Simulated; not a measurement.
# OH, r2SCAN: a self-consistent calculation at fixed positions

Program: an electronic-structure code (development build), plane waves with its own PAW datasets. The system is an isolated atom, molecule or cluster in a periodic box.

## Input

Lengths are in Å, energies in eV and positions fractional. Keys for the starting density, mixing and convergence are left out.

```yaml
crystal:
  lattice:
    - [10.0423, 0.0, 0.0]
    - [0.0, 10.705695, 0.0]
    - [0.0, 0.0, 10.841455]
  atoms:
    - { symbol: O, position: [0.515220302, 0.522048013, 0.532593216], spin: 1.0 }
    - { symbol: H, position: [0.484779698, 0.477951987, 0.467406784] }
kpoints:
  mp_grid: { grid: [1, 1, 1], shift: [0.0, 0.0, 0.0] }
magnetization:
  spin_polarized: true
scf:
  occupations: { method: fermi_dirac }
hamiltonian:
  pseudopotentials: { kind: paw }
  xc: r2scan
basis:
  ecutwfc: 500
```

## Result

- Free energy: -581.3352 eV per cell, -290.6676 eV per atom (its zero depends on the PAW datasets)
- Energy extrapolated to zero smearing: -581.3352 eV per cell
- Valence electrons: 7
- k-points at the start of the run: 1
- Spin: collinear
- Total spin moment of the cell: about 1.0 μB

Electrons near each atom are the smooth valence density's integral over a sphere (radii in Å: O 0.95, H 0.66). The spheres may overlap, only waves up to 11 Å⁻¹ are summed, and the values aren't ionic charges. The spin moments are the program's own, from other spheres that don't overlap.

| Atom | Electrons | Spin moment, μB |
|---|---|---|
| O 1 | 5.58 | 0.28 |
| H 2 | 1.24 | 0.00 |

Long-wave Fourier components of the smooth valence density, as its integral over the cell times exp(-iG·r), in electrons:

| h k l | d, Å | Re | Im |
|---|---|---|---|
| 0 0 1 | 10.841 | -6.65 | 1.13 |
| 0 1 0 | 10.706 | -6.71 | 0.77 |
| 1 0 0 | 10.042 | -6.75 | 0.53 |
| 0 1 1 | 7.618 | 6.22 | -1.82 |
| 0 1 -1 | 7.618 | 6.53 | 0.35 |
| 1 0 1 | 7.367 | 6.28 | -1.59 |
| 1 0 -1 | 7.367 | 6.55 | 0.59 |
| 1 1 0 | 7.324 | 6.38 | -1.24 |
| 1 -1 0 | 7.324 | 6.57 | 0.23 |
| 1 1 1 | 6.069 | -5.78 | 2.21 |
| 1 1 -1 | 6.069 | -6.34 | 0.15 |
| 1 -1 1 | 6.069 | -6.27 | 0.84 |
| 1 -1 -1 | 6.069 | -6.22 | -1.29 |
| 0 0 2 | 5.421 | 5.70 | -2.02 |

This state isn't known to be the ground state.
